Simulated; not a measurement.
# Sb7Zn8, PBE: a self-consistent calculation at fixed positions

Program: an electronic-structure code (development build), plane waves with its own PAW datasets. The cell is a crystal's, with a point defect. It was generated, and needn't be a real material.

## Input

Lengths are in Å, energies in eV and positions fractional. Keys for the starting density, mixing and convergence are left out.

```yaml
crystal:
  lattice:
    - [6.030904, -0.111751, 0.096845]
    - [-0.143313, 7.627583, 0.076848]
    - [0.129008, 0.079824, 7.876999]
  atoms:
    - { symbol: Sb, position: [0.367791, 0.921841, 0.593278] }
    - { symbol: Sb, position: [0.629118, 0.469919, 0.88814] }
    - { symbol: Sb, position: [0.867281, 0.583374, 0.38504] }
    - { symbol: Sb, position: [0.868689, 0.955448, 0.895577] }
    - { symbol: Sb, position: [0.64387, 0.085465, 0.389551] }
    - { symbol: Sb, position: [0.363447, 0.559368, 0.106933] }
    - { symbol: Sb, position: [0.118511, 0.445313, 0.5922] }
    - { symbol: Zn, position: [0.545377, 0.604703, 0.625671] }
    - { symbol: Zn, position: [0.971363, 0.384225, 0.148023] }
    - { symbol: Zn, position: [0.030555, 0.887618, 0.351945] }
    - { symbol: Zn, position: [0.445207, 0.100737, 0.88234] }
    - { symbol: Zn, position: [0.468594, 0.352069, 0.385371] }
    - { symbol: Zn, position: [0.073062, 0.602746, 0.872492] }
    - { symbol: Zn, position: [0.940237, 0.126143, 0.637644] }
    - { symbol: Zn, position: [0.538544, 0.862492, 0.150277] }
kpoints:
  mp_grid: { grid: [3, 3, 3], shift: [0.0, 0.0, 0.5] }
magnetization:
  spin_polarized: false
scf:
  occupations: { method: fermi_dirac }
  lower_state_search: "off"
hamiltonian:
  pseudopotentials: { kind: paw }
  xc: pbe
basis:
  ecutwfc: 420
```

## Result

- Free energy: -71938.4368 eV per cell, -4795.8958 eV per atom (its zero depends on the PAW datasets)
- Energy extrapolated to zero smearing: -71938.3666 eV per cell
- Valence electrons: 201
- k-points at the start of the run: 14
- Spin: not polarised

Electrons near each atom are the smooth valence density's integral over a sphere (radii in Å: Sb 1.40, Zn 1.40). The spheres may overlap, only waves up to 11 Å⁻¹ are summed, and the values aren't ionic charges.

| Atom | Electrons |
|---|---|
| Sb 1 | 13.25 |
| Sb 2 | 13.37 |
| Sb 3 | 13.40 |
| Sb 4 | 13.09 |
| Sb 5 | 13.41 |
| Sb 6 | 13.41 |
| Sb 7 | 13.35 |
| Zn 8 | 11.44 |
| Zn 9 | 11.15 |
| Zn 10 | 11.10 |
| Zn 11 | 10.99 |
| Zn 12 | 11.37 |
| Zn 13 | 11.25 |
| Zn 14 | 11.33 |
| Zn 15 | 11.18 |

Long-wave Fourier components of the smooth valence density, as its integral over the cell times exp(-iG·r), in electrons:

| h k l | d, Å | Re | Im |
|---|---|---|---|
| 0 0 1 | 7.873 | -12.5 | 3.63 |
| 0 1 0 | 7.622 | -14.0 | 6.17 |
| 1 0 0 | 6.025 | -7.69 | 9.40 |
| 0 1 1 | 5.535 | -4.77 | 10.7 |
| 0 1 -1 | 5.419 | -10.5 | 1.79 |
| 1 0 1 | 4.863 | 0.67 | 5.01 |
| 1 -1 0 | 4.816 | -11.4 | 8.97 |
| 1 0 -1 | 4.710 | -10.8 | -1.38 |
| 1 1 0 | 4.642 | -1.50 | 10.2 |
| 1 -1 1 | 4.133 | 0.58 | 13.8 |
| 1 -1 -1 | 4.085 | 2.16 | 1.23 |
| 1 1 1 | 4.067 | 11.0 | 11.7 |
| 0 0 2 | 3.936 | 10.5 | 12.5 |
| 1 1 -1 | 3.933 | -7.19 | -1.41 |

This state isn't known to be the ground state.
